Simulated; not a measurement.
# La2Ni2O2As2, PBE: a self-consistent calculation at fixed positions

Program: an electronic-structure code (development build), plane waves with its own PAW datasets. The cell is a known structure type with other elements put in, then strained and with its atoms displaced. It was generated, and needn't be a real material.

## Input

Lengths are in Å, energies in eV and positions fractional. Keys for the starting density, mixing and convergence are left out.

```yaml
crystal:
  lattice:
    - [4.077137, 0.033671, -0.087883]
    - [0.033671, 3.94808, 0.123685]
    - [-0.175935, 0.247608, 8.347179]
  atoms:
    - { symbol: La, position: [0.27859, 0.214163, 0.176873] }
    - { symbol: La, position: [0.725497, 0.722443, 0.812519] }
    - { symbol: Ni, position: [0.799509, 0.259574, 0.512648] }
    - { symbol: Ni, position: [0.264116, 0.727466, 0.492978] }
    - { symbol: O, position: [0.743947, 0.215424, 0.983534] }
    - { symbol: O, position: [0.298171, 0.771907, 0.974145] }
    - { symbol: As, position: [0.237262, 0.214686, 0.666959] }
    - { symbol: As, position: [0.77686, 0.741445, 0.389642] }
kpoints:
  mp_grid: { grid: [5, 5, 2], shift: [0.0, 0.5, 0.5] }
magnetization:
  spin_polarized: false
scf:
  occupations: { method: fermi_dirac }
  lower_state_search: "off"
hamiltonian:
  pseudopotentials: { kind: paw }
  xc: pbe
basis:
  ecutwfc: 420
```

## Result

- Free energy: -35033.8676 eV per cell, -4379.2335 eV per atom (its zero depends on the PAW datasets)
- Energy extrapolated to zero smearing: -35033.8029 eV per cell
- Valence electrons: 100
- k-points at the start of the run: 25
- Spin: not polarised

Electrons near each atom are the smooth valence density's integral over a sphere (radii in Å: La 1.40, Ni 1.38, O 0.95, As 1.40). The spheres may overlap, only waves up to 11 Å⁻¹ are summed, and the values aren't ionic charges.

| Atom | Electrons |
|---|---|
| La 1 | 8.15 |
| La 2 | 8.37 |
| Ni 3 | 18.22 |
| Ni 4 | 18.08 |
| O 5 | 5.60 |
| O 6 | 5.60 |
| As 7 | 14.38 |
| As 8 | 14.75 |

Long-wave Fourier components of the smooth valence density, as its integral over the cell times exp(-iG·r), in electrons:

| h k l | d, Å | Re | Im |
|---|---|---|---|
| 0 0 1 | 8.329 | -32.9 | 5.70 |
| 0 0 2 | 4.165 | 28.8 | 2.67 |
| 1 0 0 | 4.074 | 2.48 | -0.45 |
| 0 1 0 | 3.942 | 1.03 | 0.36 |
| 1 0 -1 | 3.724 | -13.2 | -2.11 |
| 0 1 1 | 3.651 | 12.8 | -2.52 |
| 1 0 1 | 3.599 | -1.76 | -2.44 |
| 0 1 -1 | 3.481 | -4.73 | -4.12 |
| 1 0 -2 | 2.978 | 22.8 | 6.12 |
| 0 1 2 | 2.955 | -30.3 | 2.91 |
| 1 1 0 | 2.860 | 7.71 | -8.06 |
| 1 0 2 | 2.851 | -17.4 | 5.68 |
| 1 -1 0 | 2.807 | -8.36 | 2.81 |
| 0 1 -2 | 2.779 | 23.9 | 8.97 |

This state isn't known to be the ground state.
